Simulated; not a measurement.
# Sb4V2O10, PBE: a self-consistent calculation at fixed positions

Program: an electronic-structure code (development build), plane waves with its own PAW datasets. The cell is strained, with displaced atoms. It was generated, and needn't be a real material.

## Input

Lengths are in Å, energies in eV and positions fractional. Keys for the starting density, mixing and convergence are left out.

```yaml
crystal:
  lattice:
    - [8.76923874, 2.31257097, -0.02248056]
    - [8.80837147, -2.45946162, -0.00382781]
    - [0.49042071, 0.01728908, -5.40232307]
  atoms:
    - { symbol: Sb, position: [0.89270322, 0.43350347, 0.84861244] }
    - { symbol: Sb, position: [0.56964855, 0.11374701, 0.64551527] }
    - { symbol: Sb, position: [0.10872917, 0.56771928, 0.16032533] }
    - { symbol: Sb, position: [0.45196229, 0.86537264, 0.35214232] }
    - { symbol: V, position: [0.36847967, 0.63519716, 0.73842077], spin: 2.0 }
    - { symbol: V, position: [0.61575766, 0.38254795, 0.25365931], spin: -2.0 }
    - { symbol: O, position: [0.04478413, 0.96366057, 0.74674364] }
    - { symbol: O, position: [0.96156101, 0.04246215, 0.24191677] }
    - { symbol: O, position: [0.57576748, 0.57061451, 0.9781467] }
    - { symbol: O, position: [0.42544546, 0.43463643, 0.51848056] }
    - { symbol: O, position: [0.42987366, 0.4220198, 0.01656786] }
    - { symbol: O, position: [0.58513014, 0.5612818, 0.49188814] }
    - { symbol: O, position: [0.62207327, 0.7893018, 0.65844237] }
    - { symbol: O, position: [0.21510839, 0.37903531, 0.84421773] }
    - { symbol: O, position: [0.38604154, 0.20491607, 0.35204122] }
    - { symbol: O, position: [0.79693316, 0.62058889, 0.151455] }
kpoints:
  mp_grid: { grid: [4, 4, 4], shift: [0.0, 0.0, 0.0] }
magnetization:
  spin_polarized: true
scf:
  occupations: { method: methfessel_paxton, width: 0.0534 }
hamiltonian:
  pseudopotentials: { kind: paw }
  xc: pbe
basis:
  ecutwfc: 420
```

## Result

- Free energy: -37438.2969 eV per cell, -2339.8936 eV per atom (its zero depends on the PAW datasets)
- Energy extrapolated to zero smearing: -37438.2969 eV per cell
- Valence electrons: 146
- k-points at the start of the run: 36
- Spin: collinear
- Total spin moment of the cell: about 0.0 μB

Electrons near each atom are the smooth valence density's integral over a sphere (radii in Å: Sb 1.40, V 1.40, O 0.95). The spheres may overlap, only waves up to 11 Å⁻¹ are summed, and the values aren't ionic charges. The spin moments are the program's own, from other spheres that don't overlap.

| Atom | Electrons | Spin moment, μB |
|---|---|---|
| Sb 1 | 13.44 | 0.00 |
| Sb 2 | 13.46 | 0.00 |
| Sb 3 | 13.35 | 0.00 |
| Sb 4 | 13.51 | 0.00 |
| V 5 | 14.21 | 0.57 |
| V 6 | 13.84 | -0.62 |
| O 7 | 5.77 | -0.06 |
| O 8 | 5.66 | 0.07 |
| O 9 | 5.79 | -0.01 |
| O 10 | 5.84 | -0.01 |
| O 11 | 5.77 | 0.00 |
| O 12 | 5.85 | 0.01 |
| O 13 | 5.77 | 0.00 |
| O 14 | 5.77 | 0.00 |
| O 15 | 5.77 | 0.00 |
| O 16 | 5.79 | 0.00 |

Long-wave Fourier components of the smooth valence density, as its integral over the cell times exp(-iG·r), in electrons:

| h k l | d, Å | Re | Im |
|---|---|---|---|
| 1 1 0 | 8.751 | 6.66 | -0.15 |
| 0 0 1 | 5.402 | -2.05 | 0.34 |
| 1 1 1 | 4.798 | 0.01 | -0.13 |
| 0 1 0 | 4.624 | -32.9 | 1.40 |
| 1 0 0 | 4.583 | -31.7 | 0.97 |
| 1 1 -1 | 4.418 | -2.33 | -0.69 |
| 2 2 0 | 4.375 | 6.61 | -1.14 |
| 1 2 0 | 3.725 | 12.9 | 0.30 |
| 2 1 0 | 3.663 | 10.1 | -1.65 |
| 2 2 1 | 3.564 | 0.00 | 0.66 |
| 1 0 1 | 3.551 | 27.3 | 0.04 |
| 0 1 1 | 3.542 | -23.0 | 0.17 |
| 0 1 -1 | 3.484 | -22.5 | -1.95 |
| 1 0 -1 | 3.441 | 23.5 | -0.32 |

This state isn't known to be the ground state.
